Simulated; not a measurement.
# SbNi2Mn, LDA with spin-orbit coupling: a self-consistent calculation at fixed positions

Program: an electronic-structure code (development build), plane waves with its own PAW datasets. The cell is a crystal's, with a point defect. It was generated, and needn't be a real material.

## Input

Lengths are in Å, energies in eV and positions fractional. Keys for the starting density, mixing and convergence are left out.

```yaml
crystal:
  lattice:
    - [0.009948, 3.003158, 3.050146]
    - [2.964164, 0.032942, 3.027152]
    - [2.994641, 3.010641, 0.002465]
  atoms:
    - { symbol: Sb, position: [0.477596, 0.497635, 0.503442] }
    - { symbol: Ni, position: [0.25975, 0.269968, 0.216454] }
    - { symbol: Ni, position: [0.795347, 0.715656, 0.718497] }
    - { symbol: Mn, position: [0.002792, 0.015129, 0.994834] }
kpoints:
  mp_grid: { grid: [5, 5, 5], shift: [0.0, 0.5, 0.0] }
magnetization:
  noncollinear: true
  spin_orbit: true
scf:
  occupations: { method: fermi_dirac }
hamiltonian:
  pseudopotentials: { kind: paw_fr }
  xc: lda
basis:
  ecutwfc: 420
```

## Result

- Free energy: -21725.7992 eV per cell, -5431.4498 eV per atom (its zero depends on the PAW datasets)
- Energy extrapolated to zero smearing: -21725.6677 eV per cell
- Valence electrons: 66
- k-points at the start of the run: 63
- Spin: spinor wavefunctions, with every site's spin moment under 0.01 μB

Electrons near each atom are the smooth valence density's integral over a sphere (radii in Å: Sb 1.40, Ni 1.38, Mn 1.40). The spheres may overlap, only waves up to 11 Å⁻¹ are summed, and the values aren't ionic charges.

| Atom | Electrons |
|---|---|
| Sb 1 | 13.44 |
| Ni 2 | 17.94 |
| Ni 3 | 17.98 |
| Mn 4 | 14.61 |

Long-wave Fourier components of the smooth valence density, as the integral over the cell of the density times exp(-iG·r), in electrons:

| h k l | d, Å | Re | Im |
|---|---|---|---|
| 1 1 1 | 3.482 | 3.00 | -2.13 |
| 0 0 1 | 3.478 | 1.61 | 0.62 |
| 1 0 0 | 3.466 | 4.74 | -2.16 |
| 0 1 0 | 3.431 | -3.53 | -1.45 |
| 1 1 0 | 3.037 | -7.91 | 3.73 |
| 1 0 1 | 2.990 | -7.87 | 0.37 |
| 0 1 1 | 2.974 | -6.83 | -7.40 |
| 2 1 1 | 2.140 | 36.0 | -1.22 |
| 1 0 -1 | 2.132 | 34.5 | -7.49 |
| 1 1 2 | 2.123 | 35.2 | 6.42 |
| 0 1 -1 | 2.122 | 35.5 | -4.21 |
| 1 2 1 | 2.118 | 35.2 | 2.14 |
| 1 -1 0 | 2.095 | 34.3 | -3.16 |
| 2 1 0 | 1.831 | 0.78 | -2.10 |

A later search on this cell and these settings reached a lower state, so the state above isn't the ground state.
